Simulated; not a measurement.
# KF3Co, r2SCAN: a self-consistent calculation at fixed positions

Program: an electronic-structure code (development build), plane waves with its own PAW datasets. The cell is strained, with displaced atoms. It was generated, and needn't be a real material.

## Input

Lengths are in Å, energies in eV and positions fractional. Keys for the starting density, mixing and convergence are left out.

```yaml
crystal:
  lattice:
    - [4.144788, 0.016916, -0.011035]
    - [0.016916, 4.237345, 0.003985]
    - [-0.011035, 0.003985, 4.108499]
  atoms:
    - { symbol: K, position: [0.004261, 0.999367, 0.005403] }
    - { symbol: F, position: [0.985854, 0.507566, 0.496014] }
    - { symbol: F, position: [0.489217, 0.988624, 0.489225] }
    - { symbol: F, position: [0.49024, 0.496587, 0.990524] }
    - { symbol: Co, position: [0.483979, 0.512997, 0.515144], spin: 3.0 }
kpoints:
  mp_grid: { grid: [4, 4, 5], shift: [0.0, 0.5, 0.5] }
magnetization:
  spin_polarized: true
scf:
  occupations: { method: fermi_dirac }
hamiltonian:
  pseudopotentials: { kind: paw }
  xc: r2scan
basis:
  ecutwfc: 500
```

## Result

- Free energy: -9107.4718 eV per cell, -1821.4944 eV per atom (its zero depends on the PAW datasets)
- Energy extrapolated to zero smearing: -9107.4716 eV per cell
- Valence electrons: 47
- k-points at the start of the run: 40
- Spin: collinear
- Total spin moment of the cell: about 3.0 μB

Electrons near each atom are the smooth valence density's integral over a sphere (radii in Å: K 1.40, F 0.96, Co 1.39). The spheres may overlap, only waves up to 11 Å⁻¹ are summed, and the values aren't ionic charges. The spin moments are the program's own, from other spheres that don't overlap.

| Atom | Electrons | Spin moment, μB |
|---|---|---|
| K 1 | 7.81 | 0.00 |
| F 2 | 6.74 | 0.06 |
| F 3 | 6.73 | 0.06 |
| F 4 | 6.74 | 0.07 |
| Co 5 | 16.27 | 2.59 |

Long-wave Fourier components of the smooth valence density, as its integral over the cell times exp(-iG·r), in electrons:

| h k l | d, Å | Re | Im |
|---|---|---|---|
| 0 1 0 | 4.237 | -13.9 | 1.80 |
| 1 0 0 | 4.145 | -13.8 | -1.83 |
| 0 0 1 | 4.108 | -13.8 | 0.91 |
| 1 1 0 | 2.975 | 11.8 | -0.42 |
| 0 1 1 | 2.953 | 11.7 | -3.67 |
| 1 -1 0 | 2.951 | 11.6 | 1.58 |
| 0 1 -1 | 2.947 | 11.7 | 0.15 |
| 1 0 -1 | 2.926 | 11.5 | 2.07 |
| 1 0 1 | 2.910 | 11.7 | -0.78 |
| 1 1 -1 | 2.412 | 7.36 | -0.69 |
| 1 1 1 | 2.407 | 7.15 | 2.61 |
| 1 -1 -1 | 2.403 | 7.62 | -2.93 |
| 1 -1 1 | 2.391 | 7.15 | 0.33 |
| 0 2 0 | 2.119 | 25.9 | -1.22 |

This state isn't known to be the ground state.
